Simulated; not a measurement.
# Zn6P4, a composed functional: a self-consistent calculation at fixed positions

Program: an electronic-structure code (development build), plane waves with its own PAW datasets. The cell is a crystal's, with a point defect. It was generated, and needn't be a real material.

## Input

Lengths are in Å, energies in eV and positions fractional. Keys for the starting density, mixing and convergence are left out.

```yaml
crystal:
  lattice:
    - [5.766801, -0.051075, -0.193819]
    - [-0.051075, 5.504977, 0.107079]
    - [-0.193819, 0.107079, 5.561001]
  atoms:
    - { symbol: Zn, position: [0.007232, 0.494156, 0.506763] }
    - { symbol: Zn, position: [0.990372, 0.511204, 0.998617] }
    - { symbol: Zn, position: [0.4989, 0.007349, 0.489732] }
    - { symbol: P, position: [0.011337, 0.001856, 0.499904] }
    - { symbol: Zn, position: [0.498426, 0.99776, 0.000122] }
    - { symbol: Zn, position: [0.500476, 0.494693, 0.987699] }
    - { symbol: Zn, position: [0.243499, 0.251864, 0.247767] }
    - { symbol: P, position: [0.252485, 0.74894, 0.763125] }
    - { symbol: P, position: [0.755636, 0.761846, 0.252175] }
    - { symbol: P, position: [0.748729, 0.265348, 0.750935] }
kpoints:
  mp_grid: { grid: [3, 3, 3], shift: [0.0, 0.0, 0.0] }
magnetization:
  spin_polarized: false
scf:
  occupations: { method: fermi_dirac }
  lower_state_search: "off"
hamiltonian:
  pseudopotentials: { kind: paw }
  xc: { exchange: r2scan, correlation: pbe }
basis:
  ecutwfc: 500
```

## Result

- Free energy: -22985.2618 eV per cell, -2298.5262 eV per atom (its zero depends on the PAW datasets)
- Energy extrapolated to zero smearing: -22985.2100 eV per cell
- Valence electrons: 92
- k-points at the start of the run: 14
- Spin: not polarised

Electrons near each atom are the smooth valence density's integral over a sphere (radii in Å: Zn 1.40, P 1.39). The spheres may overlap, only waves up to 11 Å⁻¹ are summed, and the values aren't ionic charges.

| Atom | Electrons |
|---|---|
| Zn 1 | 11.44 |
| Zn 2 | 11.46 |
| Zn 3 | 11.34 |
| P 4 | 4.50 |
| Zn 5 | 11.47 |
| Zn 6 | 11.48 |
| Zn 7 | 11.59 |
| P 8 | 4.82 |
| P 9 | 4.72 |
| P 10 | 4.67 |

Long-wave Fourier components of the smooth valence density, as its integral over the cell times exp(-iG·r), in electrons:

| h k l | d, Å | Re | Im |
|---|---|---|---|
| 1 0 0 | 5.756 | -6.51 | -7.13 |
| 0 0 1 | 5.548 | 7.40 | -6.28 |
| 0 1 0 | 5.501 | -7.18 | -7.29 |
| 1 0 -1 | 4.137 | -5.59 | 0.99 |
| 1 -1 0 | 4.010 | -19.1 | -1.06 |
| 0 1 1 | 3.982 | -19.0 | -0.91 |
| 1 1 0 | 3.945 | -32.6 | 0.15 |
| 1 0 1 | 3.866 | -18.8 | 0.62 |
| 0 1 -1 | 3.835 | -5.08 | 3.52 |
| 1 -1 -1 | 3.372 | 5.94 | 13.2 |
| 1 1 -1 | 3.245 | 6.61 | -15.9 |
| 1 1 1 | 3.186 | 6.95 | 15.7 |
| 1 -1 1 | 3.140 | 7.26 | -15.1 |
| 2 0 0 | 2.878 | 29.5 | -0.28 |

This state isn't known to be the ground state.
